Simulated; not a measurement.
# Se6Ta3, PBE: a self-consistent calculation at fixed positions

Program: an electronic-structure code (development build), plane waves with its own PAW datasets. The cell is a known structure type with other elements put in, then strained and with its atoms displaced. It was generated, and needn't be a real material.

## Input

Lengths are in Å, energies in eV and positions fractional. Keys for the starting density, mixing and convergence are left out.

```yaml
crystal:
  lattice:
    - [0.015485, 3.465474, 0.017561]
    - [2.867134, -1.687201, 6.310026]
    - [5.981694, -0.004586, -6.294149]
  atoms:
    - { symbol: Se, position: [0.932765, 0.999086, 0.680316] }
    - { symbol: Se, position: [0.006723, 0.030821, 0.285665] }
    - { symbol: Ta, position: [0.630807, 0.313335, 0.316388] }
    - { symbol: Ta, position: [0.314244, 0.704572, 0.704891] }
    - { symbol: Se, position: [0.364094, 0.590374, 0.378729] }
    - { symbol: Se, position: [0.681662, 0.408289, 0.62166] }
    - { symbol: Ta, position: [0.019332, 0.019167, 0.013244] }
    - { symbol: Se, position: [0.691182, 0.284408, 0.003312] }
    - { symbol: Se, position: [0.307219, 0.704988, 0.977696] }
kpoints:
  mp_grid: { grid: [5, 3, 3], shift: [0.0, 0.0, 0.0] }
magnetization:
  spin_polarized: false
scf:
  occupations: { method: cold, width: 0.0314 }
  lower_state_search: "off"
hamiltonian:
  pseudopotentials: { kind: paw }
  xc: pbe
basis:
  ecutwfc: 420
```

## Result

- Free energy: -62616.0806 eV per cell, -6957.3423 eV per atom (its zero depends on the PAW datasets)
- Energy extrapolated to zero smearing: -62616.0806 eV per cell
- Valence electrons: 135
- k-points at the start of the run: 23
- Spin: not polarised

Electrons near each atom are the smooth valence density's integral over a sphere (radii in Å: Se 1.40, Ta 1.40). The spheres may overlap, only waves up to 11 Å⁻¹ are summed, and the values aren't ionic charges.

| Atom | Electrons |
|---|---|
| Se 1 | 14.95 |
| Se 2 | 15.37 |
| Ta 3 | 11.51 |
| Ta 4 | 11.26 |
| Se 5 | 15.36 |
| Se 6 | 15.26 |
| Ta 7 | 11.41 |
| Se 8 | 15.18 |
| Se 9 | 15.23 |

Long-wave Fourier components of the smooth valence density, as its integral over the cell times exp(-iG·r), in electrons:

| h k l | d, Å | Re | Im |
|---|---|---|---|
| 0 0 1 | 8.051 | 2.08 | 0.33 |
| 0 1 0 | 6.436 | 0.73 | -3.99 |
| 0 1 -1 | 6.311 | 28.0 | 1.29 |
| 0 1 1 | 4.303 | 1.38 | -0.97 |
| 0 1 -2 | 4.191 | -7.35 | 6.84 |
| 0 0 2 | 4.026 | 1.81 | -0.94 |
| 0 2 -1 | 3.470 | -14.2 | -0.24 |
| 1 0 0 | 3.358 | 0.82 | 3.69 |
| 1 -1 0 | 3.335 | 1.90 | 4.86 |
| 0 2 0 | 3.218 | 7.36 | -5.84 |
| 1 0 -1 | 3.208 | 8.78 | -5.08 |
| 1 -1 1 | 3.197 | -13.8 | -8.62 |
| 0 2 -2 | 3.155 | -39.0 | 8.59 |
| 1 0 1 | 3.001 | -2.14 | -3.21 |

This state isn't known to be the ground state.
